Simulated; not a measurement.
# O6Cr2, r2SCAN: a self-consistent calculation at fixed positions

Program: an electronic-structure code (development build), plane waves with its own PAW datasets. The cell is strained, with displaced atoms. It was generated, and needn't be a real material.

## Input

Lengths are in Å, energies in eV and positions fractional. Keys for the starting density, mixing and convergence are left out.

```yaml
crystal:
  lattice:
    - [2.34590658, 4.3594321, 0.01966592]
    - [2.4644408, -4.42577082, -0.0142147]
    - [-0.00653714, -0.02273886, -6.05083219]
  atoms:
    - { symbol: O, position: [0.14950011, 0.45715756, 0.75036512] }
    - { symbol: O, position: [0.46124959, 0.14377876, 0.24818233] }
    - { symbol: Cr, position: [0.90850967, 0.10544472, 0.75699549] }
    - { symbol: Cr, position: [0.09506419, 0.90246887, 0.25374645] }
    - { symbol: O, position: [0.88221142, 0.88142145, 0.0011604] }
    - { symbol: O, position: [0.87409587, 0.88170485, 0.50160482] }
    - { symbol: O, position: [0.66461362, 0.2125492, 0.74993461] }
    - { symbol: O, position: [0.20488618, 0.65887042, 0.2607255] }
kpoints:
  mp_grid: { grid: [4, 4, 3], shift: [0.0, 0.5, 0.5] }
magnetization:
  spin_polarized: false
scf:
  occupations: { method: fermi_dirac }
  lower_state_search: "off"
hamiltonian:
  pseudopotentials: { kind: paw }
  xc: r2scan
basis:
  ecutwfc: 500
```

## Result

- Free energy: -10171.0380 eV per cell, -1271.3798 eV per atom (its zero depends on the PAW datasets)
- Energy extrapolated to zero smearing: -10171.0377 eV per cell
- Valence electrons: 64
- k-points at the start of the run: 24
- Spin: not polarised

Electrons near each atom are the smooth valence density's integral over a sphere (radii in Å: O 0.95, Cr 1.40). The spheres may overlap, only waves up to 11 Å⁻¹ are summed, and the values aren't ionic charges.

| Atom | Electrons |
|---|---|
| O 1 | 5.77 |
| O 2 | 5.71 |
| Cr 3 | 16.40 |
| Cr 4 | 16.22 |
| O 5 | 5.68 |
| O 6 | 5.65 |
| O 7 | 5.69 |
| O 8 | 5.65 |

Long-wave Fourier components of the smooth valence density, as the integral over the cell of the density times exp(-iG·r), in electrons:

| h k l | d, Å | Re | Im |
|---|---|---|---|
| 0 0 1 | 6.051 | -0.07 | 0.00 |
| 1 -1 0 | 4.391 | 3.96 | 0.38 |
| 0 1 0 | 4.267 | 21.7 | 0.54 |
| 1 0 0 | 4.170 | 22.2 | 1.08 |
| 1 -1 -1 | 3.567 | 25.3 | 0.20 |
| 1 -1 1 | 3.541 | -24.5 | 0.29 |
| 0 1 1 | 3.490 | 18.4 | -4.89 |
| 0 1 -1 | 3.485 | -17.7 | 3.46 |
| 1 0 -1 | 3.443 | 17.1 | -3.34 |
| 1 0 1 | 3.425 | -16.7 | 4.26 |
| 0 0 2 | 3.025 | -26.9 | 1.60 |
| 1 -2 0 | 2.531 | 6.32 | -13.9 |
| 1 -1 -2 | 2.500 | 13.2 | 0.31 |
| 1 -1 2 | 2.482 | 12.0 | -0.17 |

This state isn't known to be the ground state. Spin polarisation was switched off, and a magnetic state may lie much lower.
